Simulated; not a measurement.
# F6NaYCs2, r2SCAN: a self-consistent calculation at fixed positions

Program: an electronic-structure code (development build), plane waves with its own PAW datasets. The cell is a known structure type with other elements put in, at an estimated volume, with no exact symmetry. It was generated, and needn't be a real material.

## Input

Lengths are in Å, energies in eV and positions fractional. Keys for the starting density, mixing and convergence are left out.

```yaml
crystal:
  lattice:
    - [-0.06016168, 4.57317882, 4.52099056]
    - [4.49358418, -0.07229591, 4.53312479]
    - [4.43850036, 4.53022923, -0.0172111]
  atoms:
    - { symbol: F, position: [0.744324, 0.23219, 0.252234] }
    - { symbol: F, position: [0.216018, 0.760015, 0.269516] }
    - { symbol: F, position: [0.228344, 0.752065, 0.759324] }
    - { symbol: F, position: [0.810494, 0.251832, 0.705297] }
    - { symbol: F, position: [0.223227, 0.226584, 0.793212] }
    - { symbol: F, position: [0.720505, 0.729851, 0.290337] }
    - { symbol: Na, position: [0.476325, 0.501426, 0.495129] }
    - { symbol: "Y", position: [0.992971, 0.040548, 0.980722] }
    - { symbol: Cs, position: [0.244297, 0.250007, 0.265179] }
    - { symbol: Cs, position: [0.721712, 0.742926, 0.760116] }
kpoints:
  mp_grid: { grid: [4, 4, 4], shift: [0.0, 0.0, 0.0] }
magnetization:
  spin_polarized: false
scf:
  occupations: { method: fermi_dirac }
  lower_state_search: "off"
hamiltonian:
  pseudopotentials: { kind: paw }
  xc: r2scan
basis:
  ecutwfc: 500
```

## Result

- Free energy: -21596.0363 eV per cell, -2159.6036 eV per atom (its zero depends on the PAW datasets)
- Energy extrapolated to zero smearing: -21596.0363 eV per cell
- Valence electrons: 80
- k-points at the start of the run: 36
- Spin: not polarised

Electrons near each atom are the smooth valence density's integral over a sphere (radii in Å: F 0.96, Na 1.40, Y 1.40, Cs 1.40). The spheres may overlap, only waves up to 11 Å⁻¹ are summed, and the values aren't ionic charges.

| Atom | Electrons |
|---|---|
| F 1 | 6.75 |
| F 2 | 6.72 |
| F 3 | 6.72 |
| F 4 | 6.75 |
| F 5 | 6.82 |
| F 6 | 6.71 |
| Na 7 | 8.42 |
| Y 8 | 9.24 |
| Cs 9 | 6.70 |
| Cs 10 | 6.69 |

Long-wave Fourier components of the smooth valence density, as the integral over the cell of the density times exp(-iG·r), in electrons:

| h k l | d, Å | Re | Im |
|---|---|---|---|
| 0 1 0 | 5.295 | 0.92 | -1.68 |
| 1 0 0 | 5.277 | 3.81 | -1.15 |
| 0 0 1 | 5.210 | -2.40 | 0.34 |
| 1 1 1 | 5.184 | 2.75 | -1.83 |
| 1 0 1 | 4.587 | 17.0 | 1.88 |
| 1 1 0 | 4.536 | 17.1 | -5.62 |
| 0 1 1 | 4.495 | 16.8 | -1.48 |
| 1 -1 0 | 3.252 | 8.27 | 3.91 |
| 0 1 -1 | 3.236 | 8.54 | -3.88 |
| 2 1 1 | 3.215 | 8.22 | 3.77 |
| 1 0 -1 | 3.195 | 7.19 | -6.35 |
| 1 2 1 | 3.191 | 7.54 | -5.12 |
| 1 1 2 | 3.170 | 7.28 | -2.21 |
| 1 -1 1 | 2.782 | -2.30 | 0.65 |

This state isn't known to be the ground state.
